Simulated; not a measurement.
# Zr4Re8, PBE: a self-consistent calculation at fixed positions

Program: an electronic-structure code (development build), plane waves with its own PAW datasets. The cell is a slab in vacuum. It was generated, and needn't be a real material.

## Input

Lengths are in Å, energies in eV and positions fractional. Keys for the starting density, mixing and convergence are left out.

```yaml
crystal:
  lattice:
    - [8.999096, 0.0, 0.0]
    - [0.010231, 5.356904, 0.0]
    - [0.0, 0.0, 16.314543]
  atoms:
    - { symbol: Zr, position: [0.052584, 0.264862, 0.26076] }
    - { symbol: Zr, position: [0.566358, 0.291752, 0.047877] }
    - { symbol: Zr, position: [0.441262, 0.211822, 0.22653] }
    - { symbol: Zr, position: [0.943327, 0.273411, 0.056461] }
    - { symbol: Re, position: [0.243294, 0.517038, 0.104108] }
    - { symbol: Re, position: [0.725587, 0.753398, 0.04057] }
    - { symbol: Re, position: [0.254706, 0.019526, 0.082386] }
    - { symbol: Re, position: [0.740583, 0.017514, 0.185322] }
    - { symbol: Re, position: [0.220888, 0.769348, 0.248819] }
    - { symbol: Re, position: [0.745824, 0.514343, 0.18056] }
    - { symbol: Re, position: [0.99156, 0.788625, 0.152095] }
    - { symbol: Re, position: [0.495453, 0.735285, 0.131583] }
kpoints:
  mp_grid: { grid: [2, 4, 1], shift: [0.5, 0.0, 0.0] }
magnetization:
  spin_polarized: false
scf:
  occupations: { method: fermi_dirac }
  lower_state_search: "off"
hamiltonian:
  pseudopotentials: { kind: paw }
  xc: pbe
basis:
  ecutwfc: 420
```

## Result

- Free energy: -103664.7251 eV per cell, -8638.7271 eV per atom (its zero depends on the PAW datasets)
- Energy extrapolated to zero smearing: -103664.4050 eV per cell
- Valence electrons: 168
- k-points at the start of the run: 4
- Spin: not polarised

Electrons near each atom are the smooth valence density's integral over a sphere (radii in Å: Zr 1.40, Re 1.40). The spheres may overlap, only waves up to 11 Å⁻¹ are summed, and the values aren't ionic charges.

| Atom | Electrons |
|---|---|
| Zr 1 | 9.73 |
| Zr 2 | 9.94 |
| Zr 3 | 9.83 |
| Zr 4 | 9.81 |
| Re 5 | 13.54 |
| Re 6 | 13.54 |
| Re 7 | 13.38 |
| Re 8 | 13.59 |
| Re 9 | 13.38 |
| Re 10 | 13.64 |
| Re 11 | 13.55 |
| Re 12 | 13.69 |

Long-wave Fourier components of the smooth valence density, as its integral over the cell times exp(-iG·r), in electrons:

| h k l | d, Å | Re | Im |
|---|---|---|---|
| 0 0 1 | 16.314 | 92.1 | -115 |
| 1 0 0 | 8.999 | -0.30 | 1.11 |
| 0 0 2 | 8.157 | -19.1 | -93.9 |
| 1 0 1 | 7.880 | -10.3 | 5.80 |
| 1 0 -1 | 7.880 | -1.35 | 11.6 |
| 1 0 2 | 6.044 | -1.60 | 14.0 |
| 1 0 -2 | 6.044 | -13.4 | 3.69 |
| 0 0 3 | 5.438 | -33.2 | -21.5 |
| 0 1 0 | 5.357 | 1.09 | 12.0 |
| 0 1 1 | 5.090 | 8.31 | 6.72 |
| 0 1 -1 | 5.090 | -11.2 | 10.7 |
| 1 0 3 | 4.654 | 2.77 | 1.74 |
| 1 0 -3 | 4.654 | 0.20 | -12.0 |
| 1 1 0 | 4.607 | 1.29 | -3.23 |

This state isn't known to be the ground state.
